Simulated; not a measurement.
# O3TiLa, PBE0: a self-consistent calculation at fixed positions

Program: an electronic-structure code (development build), plane waves with its own PAW datasets. The cell matches entry 4124868 of the Crystallography Open Database, at 0.990 times its volume per atom.

## Input

Lengths are in Å, energies in eV and positions fractional. Keys for the starting density, mixing and convergence are left out.

```yaml
crystal:
  lattice:
    - [3.90663195, 0.0, 0.0]
    - [0.0, 3.90663195, 0.0]
    - [0.0, 0.0, 3.90663195]
  atoms:
    - { symbol: O, position: [0.5, 0.5, 0.0] }
    - { symbol: O, position: [0.0, 0.5, 0.5] }
    - { symbol: O, position: [0.5, 0.0, 0.5] }
    - { symbol: Ti, position: [0.5, 0.5, 0.5], spin: 1.0 }
    - { symbol: La, position: [0.0, 0.0, 0.0] }
kpoints:
  mp_grid: { grid: [3, 3, 3], shift: [0, 0, 0] }
magnetization:
  spin_polarized: true
scf:
  occupations: { method: fermi_dirac }
hamiltonian:
  pseudopotentials: { kind: paw }
  xc: pbe0
basis:
  ecutwfc: 420
```

## Result

The hybrid ran on the mesh above. Its free energy and density were then corrected to a 5×5×5 mesh, by adding the change that a PBE run showed between the two meshes.

- Free energy: -10463.2923 eV per cell, -2092.6585 eV per atom (its zero depends on the PAW datasets)
- Valence electrons: 41
- Spin: collinear
- Total spin moment of the cell: about 0.2 μB

Electrons near each atom are the smooth valence density's integral over a sphere (radii in Å: O 0.95, Ti 1.40, La 1.40). The spheres may overlap, only waves up to 11 Å⁻¹ are summed, and the values aren't ionic charges. The spin moments are the program's own, from other spheres that don't overlap.

| Atom | Electrons | Spin moment, μB |
|---|---|---|
| O 1 | 5.80 | 0.01 |
| O 2 | 5.80 | 0.00 |
| O 3 | 5.80 | 0.00 |
| Ti 4 | 12.23 | 0.12 |
| La 5 | 8.07 | 0.01 |

Long-wave Fourier components of the smooth valence density, as its integral over the cell times exp(-iG·r), in electrons:

| h k l | d, Å | Re | Im |
|---|---|---|---|
| 0 0 1 | 3.907 | -8.05 | 0.00 |
| 0 1 0 | 3.907 | -8.07 | 0.00 |
| 1 0 0 | 3.907 | -8.07 | 0.00 |
| 0 1 1 | 2.762 | 5.89 | 0.00 |
| 0 1 -1 | 2.762 | 5.89 | 0.00 |
| 1 0 1 | 2.762 | 5.89 | 0.00 |
| 1 0 -1 | 2.762 | 5.89 | 0.00 |
| 1 1 0 | 2.762 | 5.86 | 0.00 |
| 1 -1 0 | 2.762 | 5.92 | 0.00 |
| 1 1 1 | 2.256 | 7.30 | 0.00 |
| 1 1 -1 | 2.256 | 7.30 | 0.00 |
| 1 -1 1 | 2.256 | 7.27 | 0.00 |
| 1 -1 -1 | 2.256 | 7.27 | 0.00 |
| 0 0 2 | 1.953 | 14.7 | 0.00 |

This state isn't known to be the ground state. A hybrid can settle in a wrong state on a partly filled d or f shell, so these values are doubtful.
